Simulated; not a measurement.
# C4SNH7, PBE: a self-consistent calculation at fixed positions

Program: an electronic-structure code (development build), plane waves with its own PAW datasets. The system is an isolated atom, molecule or cluster in a periodic box.

## Input

Lengths are in Å, energies in eV and positions fractional. Keys for the starting density, mixing and convergence are left out.

```yaml
crystal:
  lattice:
    - [10.60316, 0.0, 0.0]
    - [0.0, 10.669668, 0.0]
    - [0.0, 0.0, 11.502825]
  atoms:
    - { symbol: C, position: [0.587175812, 0.485088544, 0.408921701] }
    - { symbol: C, position: [0.470627866, 0.400353398, 0.431403391] }
    - { symbol: C, position: [0.436128561, 0.414883185, 0.533671146] }
    - { symbol: C, position: [0.480706768, 0.510055944, 0.625420668] }
    - { symbol: S, position: [0.48259993, 0.661313454, 0.552282157] }
    - { symbol: "N", position: [0.551248413, 0.616838144, 0.417165995] }
    - { symbol: H, position: [0.65918906, 0.460107909, 0.469182085] }
    - { symbol: H, position: [0.626957751, 0.463414445, 0.31415527] }
    - { symbol: H, position: [0.429022714, 0.338686546, 0.364223726] }
    - { symbol: H, position: [0.34081094, 0.345518529, 0.557506242] }
    - { symbol: H, position: [0.432981622, 0.534011282, 0.68584473] }
    - { symbol: H, position: [0.563154943, 0.46933901, 0.657752757] }
    - { symbol: H, position: [0.460166255, 0.621545804, 0.361954609] }
kpoints:
  mp_grid: { grid: [1, 1, 1], shift: [0.0, 0.0, 0.0] }
magnetization:
  spin_polarized: false
scf:
  occupations: { method: fixed }
  lower_state_search: "off"
hamiltonian:
  pseudopotentials: { kind: paw }
  xc: pbe
basis:
  ecutwfc: 420
```

## Result

- Free energy: -2397.6011 eV per cell, -184.4309 eV per atom (its zero depends on the PAW datasets)
- Valence electrons: 34
- k-points at the start of the run: 1
- Spin: not polarised

Electrons near each atom are the smooth valence density's integral over a sphere (radii in Å: C 1.06, S 1.32, N 1.02, H 0.66). The spheres may overlap, only waves up to 11 Å⁻¹ are summed, and the values aren't ionic charges.

| Atom | Electrons |
|---|---|
| C 1 | 4.64 |
| C 2 | 4.79 |
| C 3 | 4.63 |
| C 4 | 4.77 |
| S 5 | 5.69 |
| N 6 | 5.20 |
| H 7 | 0.92 |
| H 8 | 0.77 |
| H 9 | 0.84 |
| H 10 | 0.69 |
| H 11 | 1.17 |
| H 12 | 0.93 |
| H 13 | 0.76 |

Long-wave Fourier components of the smooth valence density, as its integral over the cell times exp(-iG·r), in electrons:

| h k l | d, Å | Re | Im |
|---|---|---|---|
| 0 0 1 | 11.503 | -27.3 | -1.23 |
| 0 1 0 | 10.670 | -26.0 | 2.47 |
| 1 0 0 | 10.603 | -29.7 | 0.34 |
| 0 1 1 | 7.823 | 19.7 | -1.11 |
| 0 1 -1 | 7.823 | 21.3 | -2.93 |
| 1 0 1 | 7.796 | 26.8 | 0.78 |
| 1 0 -1 | 7.796 | 20.9 | -0.69 |
| 1 1 0 | 7.521 | 20.8 | -3.80 |
| 1 -1 0 | 7.521 | 24.5 | 1.79 |
| 1 1 1 | 6.295 | -17.9 | 2.90 |
| 1 1 -1 | 6.295 | -14.4 | 2.85 |
| 1 -1 1 | 6.295 | -23.0 | -2.60 |
| 1 -1 -1 | 6.295 | -16.2 | -0.85 |
| 0 0 2 | 5.751 | 12.6 | 2.47 |

This state isn't known to be the ground state.
